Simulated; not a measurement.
# Cd3Ni9N3, a composed functional: a self-consistent calculation at fixed positions

Program: an electronic-structure code (development build), plane waves with its own PAW datasets. The cell is a slab in vacuum. It was generated, and needn't be a real material.

## Input

Lengths are in Å, energies in eV and positions fractional. Keys for the starting density, mixing and convergence are left out.

```yaml
crystal:
  lattice:
    - [5.506453, 0.0, 0.0]
    - [-2.766488, 4.740718, 0.0]
    - [0.0, 0.0, 22.64762829]
  atoms:
    - { symbol: Cd, position: [0.952669, 0.082471, 0.37775053] }
    - { symbol: Cd, position: [0.584256, 0.417888, 0.46933812] }
    - { symbol: Cd, position: [0.23558, 0.742123, 0.5810418] }
    - { symbol: Ni, position: [0.407952, 0.562672, 0.37725393] }
    - { symbol: Ni, position: [0.081355, 0.93378, 0.47336284] }
    - { symbol: Ni, position: [0.704532, 0.211735, 0.57714874] }
    - { symbol: Ni, position: [0.44251, 0.092269, 0.37531524] }
    - { symbol: Ni, position: [0.066069, 0.404832, 0.47751444] }
    - { symbol: Ni, position: [0.76264, 0.725513, 0.57110143] }
    - { symbol: Ni, position: [0.915047, 0.565472, 0.37873284] }
    - { symbol: Ni, position: [0.568525, 0.890352, 0.4743622] }
    - { symbol: Ni, position: [0.247057, 0.230608, 0.57657778] }
    - { symbol: "N", position: [0.22312, 0.725748, 0.42861752] }
    - { symbol: "N", position: [0.926164, 0.065853, 0.52658259] }
    - { symbol: "N", position: [0.5754, 0.39036, 0.62468476] }
kpoints:
  mp_grid: { grid: [4, 4, 1], shift: [0.0, 0.0, 0.0] }
magnetization:
  spin_polarized: false
scf:
  occupations: { method: fermi_dirac, width: 0.0122 }
  lower_state_search: "off"
hamiltonian:
  pseudopotentials: { kind: paw }
  xc: { exchange: { slater: 0.11, pbe: 0.89 }, correlation: pbe }
efield:
  axis: 3
  dipole_correction: true
basis:
  ecutwfc: 420
```

## Result

- Free energy: -78302.9601 eV per cell, -5220.1973 eV per atom (its zero depends on the PAW datasets)
- Energy extrapolated to zero smearing: -78302.9536 eV per cell
- Valence electrons: 237
- k-points at the start of the run: 10
- Spin: not polarised

Electrons near each atom are the smooth valence density's integral over a sphere (radii in Å: Cd 1.40, Ni 1.38, N 1.02). The spheres may overlap, only waves up to 11 Å⁻¹ are summed, and the values aren't ionic charges.

| Atom | Electrons |
|---|---|
| Cd 1 | 18.86 |
| Cd 2 | 18.99 |
| Cd 3 | 18.77 |
| Ni 4 | 17.54 |
| Ni 5 | 18.17 |
| Ni 6 | 17.88 |
| Ni 7 | 17.43 |
| Ni 8 | 18.01 |
| Ni 9 | 17.87 |
| Ni 10 | 17.77 |
| Ni 11 | 17.82 |
| Ni 12 | 17.96 |
| N 13 | 4.96 |
| N 14 | 5.01 |
| N 15 | 4.67 |

Long-wave Fourier components of the smooth valence density, as its integral over the cell times exp(-iG·r), in electrons:

| h k l | d, Å | Re | Im |
|---|---|---|---|
| 0 0 1 | 22.648 | -203 | -27.2 |
| 0 0 2 | 11.324 | 119 | 33.8 |
| 0 0 3 | 7.549 | -24.7 | -14.8 |
| 0 0 4 | 5.662 | -39.2 | -15.9 |
| 1 -1 0 | 4.768 | 3.33 | -7.44 |
| 1 0 0 | 4.756 | 0.16 | -2.09 |
| 0 1 0 | 4.741 | -0.04 | -4.38 |
| 1 -1 1 | 4.665 | 0.95 | 5.11 |
| 1 -1 -1 | 4.665 | -7.39 | 5.35 |
| 1 0 1 | 4.654 | -3.84 | -1.79 |
| 1 0 -1 | 4.654 | 1.26 | 4.36 |
| 0 1 1 | 4.640 | -0.77 | 3.49 |
| 0 1 -1 | 4.640 | -1.10 | 1.71 |
| 0 0 5 | 4.529 | 54.8 | 34.3 |

This state isn't known to be the ground state.
